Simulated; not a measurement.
# In2Nb6, PBE0: a self-consistent calculation at fixed positions

Program: an electronic-structure code (development build), plane waves with its own PAW datasets. The cell is a known structure type with other elements put in, at an estimated volume. It was generated, and needn't be a real material.

## Input

Lengths are in Å, energies in eV and positions fractional. Keys for the starting density, mixing and convergence are left out.

```yaml
crystal:
  lattice:
    - [5.34897857, 0.0, 0.0]
    - [0.0, 5.34897857, 0.0]
    - [0.0, 0.0, 5.34897857]
  atoms:
    - { symbol: In, position: [0.0, 0.0, 0.0] }
    - { symbol: In, position: [0.5, 0.5, 0.5] }
    - { symbol: Nb, position: [0.25, 0.0, 0.5] }
    - { symbol: Nb, position: [0.5, 0.75, 0.0] }
    - { symbol: Nb, position: [0.75, 0.0, 0.5] }
    - { symbol: Nb, position: [0.5, 0.25, 0.0] }
    - { symbol: Nb, position: [0.0, 0.5, 0.75] }
    - { symbol: Nb, position: [0.0, 0.5, 0.25] }
kpoints:
  mp_grid: { grid: [2, 2, 2], shift: [0, 0, 0] }
magnetization:
  spin_polarized: false
scf:
  occupations: { method: fermi_dirac }
hamiltonian:
  pseudopotentials: { kind: paw }
  xc: pbe0
basis:
  ecutwfc: 420
```

## Result

The hybrid ran on the mesh above. Its free energy and density were then corrected to a 4×4×4 mesh, by adding the change that a PBE run showed between the two meshes.

- Free energy: -38525.4851 eV per cell, -4815.6856 eV per atom (its zero depends on the PAW datasets)
- Valence electrons: 104
- k-points at the start of the run: 4
- Spin: not polarised

Electrons near each atom are the smooth valence density's integral over a sphere (radii in Å: In 1.40, Nb 1.40). The spheres may overlap, only waves up to 11 Å⁻¹ are summed, and the values aren't ionic charges.

| Atom | Electrons |
|---|---|
| In 1 | 11.80 |
| In 2 | 11.80 |
| Nb 3 | 11.31 |
| Nb 4 | 11.31 |
| Nb 5 | 11.31 |
| Nb 6 | 11.31 |
| Nb 7 | 11.31 |
| Nb 8 | 11.31 |

Long-wave Fourier components of the smooth valence density, as its integral over the cell times exp(-iG·r), in electrons:

| h k l | d, Å | Re | Im |
|---|---|---|---|
| 0 1 1 | 3.782 | 1.19 | 0.00 |
| 0 1 -1 | 3.782 | 1.19 | 0.00 |
| 1 0 1 | 3.782 | 1.19 | 0.00 |
| 1 0 -1 | 3.782 | 1.19 | 0.00 |
| 1 1 0 | 3.782 | 1.19 | 0.00 |
| 1 -1 0 | 3.782 | 1.19 | 0.00 |
| 0 0 2 | 2.675 | 25.5 | 0.00 |
| 0 2 0 | 2.675 | 25.5 | 0.00 |
| 2 0 0 | 2.675 | 25.5 | 0.00 |
| 0 1 2 | 2.392 | 19.8 | 0.00 |
| 0 1 -2 | 2.392 | 19.8 | 0.00 |
| 0 2 1 | 2.392 | -19.8 | 0.00 |
| 0 2 -1 | 2.392 | -19.8 | 0.00 |
| 1 0 2 | 2.392 | -19.8 | 0.00 |

This state isn't known to be the ground state.
